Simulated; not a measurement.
# As4Er2Ni8, PBE: a self-consistent calculation at fixed positions

Program: an electronic-structure code (development build), plane waves with its own PAW datasets. The cell matches entry 1529069 of the Crystallography Open Database, at 1.002 times its volume per atom.

## Input

Lengths are in Å, energies in eV and positions fractional. Keys for the starting density, mixing and convergence are left out.

```yaml
crystal:
  lattice:
    - [7.221486, 0.0, 0.0]
    - [0.0, 7.221486, 0.0]
    - [0.0, 0.0, 3.760052]
  atoms:
    - { symbol: As, position: [0.216, 0.784, 0.0] }
    - { symbol: As, position: [0.716, 0.716, 0.5] }
    - { symbol: As, position: [0.784, 0.216, 0.0] }
    - { symbol: As, position: [0.284, 0.284, 0.5] }
    - { symbol: Er, position: [0.0, 0.0, 0.5] }
    - { symbol: Er, position: [0.5, 0.5, 0.0] }
    - { symbol: Ni, position: [0.3482, 0.0926, 0.0] }
    - { symbol: Ni, position: [0.4074, 0.8482, 0.5] }
    - { symbol: Ni, position: [0.6518, 0.9074, 0.0] }
    - { symbol: Ni, position: [0.5926, 0.1518, 0.5] }
    - { symbol: Ni, position: [0.8482, 0.4074, 0.5] }
    - { symbol: Ni, position: [0.9074, 0.6518, 0.0] }
    - { symbol: Ni, position: [0.1518, 0.5926, 0.5] }
    - { symbol: Ni, position: [0.0926, 0.3482, 0.0] }
kpoints:
  mp_grid: { grid: [3, 3, 5], shift: [0.0, 0.0, 0.5] }
magnetization:
  spin_polarized: false
scf:
  occupations: { method: fermi_dirac }
  lower_state_search: "off"
hamiltonian:
  pseudopotentials: { kind: paw }
  xc: pbe
basis:
  ecutwfc: 420
```

## Result

- Free energy: -90322.8991 eV per cell, -6451.6357 eV per atom (its zero depends on the PAW datasets)
- Energy extrapolated to zero smearing: -90322.2237 eV per cell
- Valence electrons: 248
- k-points at the start of the run: 9
- Spin: not polarised

Electrons near each atom are the smooth valence density's integral over a sphere (radii in Å: As 1.40, Er 1.40, Ni 1.38). The spheres may overlap, only waves up to 11 Å⁻¹ are summed, and the values aren't ionic charges.

| Atom | Electrons |
|---|---|
| As 1 | 14.52 |
| As 2 | 14.52 |
| As 3 | 14.52 |
| As 4 | 14.52 |
| Er 5 | 20.17 |
| Er 6 | 20.17 |
| Ni 7 | 17.91 |
| Ni 8 | 17.91 |
| Ni 9 | 17.91 |
| Ni 10 | 17.91 |
| Ni 11 | 17.91 |
| Ni 12 | 17.91 |
| Ni 13 | 17.91 |
| Ni 14 | 17.91 |

Long-wave Fourier components of the smooth valence density, as its integral over the cell times exp(-iG·r), in electrons:

| h k l | d, Å | Re | Im |
|---|---|---|---|
| 1 1 0 | 5.106 | -23.1 | 0.00 |
| 1 -1 0 | 5.106 | -23.1 | 0.00 |
| 0 2 0 | 3.611 | -4.47 | 0.00 |
| 2 0 0 | 3.611 | -4.47 | 0.00 |
| 0 1 1 | 3.335 | -7.22 | 0.00 |
| 0 1 -1 | 3.335 | -7.22 | 0.00 |
| 1 0 1 | 3.335 | -7.22 | 0.00 |
| 1 0 -1 | 3.335 | -7.22 | 0.00 |
| 1 2 0 | 3.229 | 4.01 | 0.00 |
| 1 -2 0 | 3.229 | -4.01 | 0.00 |
| 2 1 0 | 3.229 | 4.01 | 0.00 |
| 2 -1 0 | 3.229 | -4.01 | 0.00 |
| 1 1 1 | 3.028 | -10.5 | 0.00 |
| 1 1 -1 | 3.028 | -10.5 | 0.00 |

This state isn't known to be the ground state.
